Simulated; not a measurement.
# O6Sr2GdRe, PBE: a self-consistent calculation at fixed positions

Program: an electronic-structure code (development build), plane waves with its own PAW datasets. The cell is strained, with displaced atoms. It was generated, and needn't be a real material.

## Input

Lengths are in Å, energies in eV and positions fractional. Keys for the starting density, mixing and convergence are left out.

```yaml
crystal:
  lattice:
    - [-0.015335, 4.052414, 3.987355]
    - [4.096562, -0.108868, 4.080889]
    - [4.059123, 4.108508, -0.071429]
  atoms:
    - { symbol: O, position: [0.761349, 0.249605, 0.250181] }
    - { symbol: O, position: [0.2491, 0.751112, 0.250123] }
    - { symbol: O, position: [0.245041, 0.741411, 0.745771] }
    - { symbol: O, position: [0.75219, 0.236889, 0.765011] }
    - { symbol: O, position: [0.251217, 0.254416, 0.744872] }
    - { symbol: O, position: [0.750175, 0.758786, 0.238256] }
    - { symbol: Sr, position: [0.247331, 0.256598, 0.256134] }
    - { symbol: Sr, position: [0.741987, 0.739899, 0.743956] }
    - { symbol: Gd, position: [0.499575, 0.507474, 0.497219] }
    - { symbol: Re, position: [0.006667, 0.005672, 0.997066] }
kpoints:
  mp_grid: { grid: [4, 4, 4], shift: [0.5, 0.5, 0.5] }
magnetization:
  spin_polarized: false
scf:
  occupations: { method: fermi_dirac }
  lower_state_search: "off"
hamiltonian:
  pseudopotentials: { kind: paw }
  xc: pbe
basis:
  ecutwfc: 420
```

## Result

- Free energy: -30695.1072 eV per cell, -3069.5107 eV per atom (its zero depends on the PAW datasets)
- Energy extrapolated to zero smearing: -30694.7623 eV per cell
- Valence electrons: 89
- k-points at the start of the run: 32
- Spin: not polarised

Electrons near each atom are the smooth valence density's integral over a sphere (radii in Å: O 0.95, Sr 1.40, Gd 1.40, Re 1.40). The spheres may overlap, only waves up to 11 Å⁻¹ are summed, and the values aren't ionic charges.

| Atom | Electrons |
|---|---|
| O 1 | 5.71 |
| O 2 | 5.71 |
| O 3 | 5.73 |
| O 4 | 5.70 |
| O 5 | 5.73 |
| O 6 | 5.72 |
| Sr 7 | 7.98 |
| Sr 8 | 7.98 |
| Gd 9 | 16.91 |
| Re 10 | 13.94 |

Long-wave Fourier components of the smooth valence density, as its integral over the cell times exp(-iG·r), in electrons:

| h k l | d, Å | Re | Im |
|---|---|---|---|
| 0 1 0 | 4.822 | -3.12 | 0.26 |
| 0 0 1 | 4.764 | -2.70 | -0.06 |
| 1 0 0 | 4.678 | -2.37 | -0.51 |
| 1 1 1 | 4.655 | -2.28 | -0.23 |
| 1 0 1 | 4.132 | 21.6 | 0.57 |
| 0 1 1 | 4.085 | 21.6 | -1.10 |
| 1 1 0 | 4.067 | 21.5 | -1.02 |
| 0 1 -1 | 2.959 | 18.6 | -0.78 |
| 1 -1 0 | 2.924 | 18.2 | 1.79 |
| 1 2 1 | 2.890 | 17.9 | -0.93 |
| 1 1 2 | 2.887 | 17.9 | 0.75 |
| 1 0 -1 | 2.875 | 17.8 | 0.85 |
| 2 1 1 | 2.842 | 17.4 | -0.22 |
| 1 -1 1 | 2.524 | -2.50 | -0.44 |

This state isn't known to be the ground state.
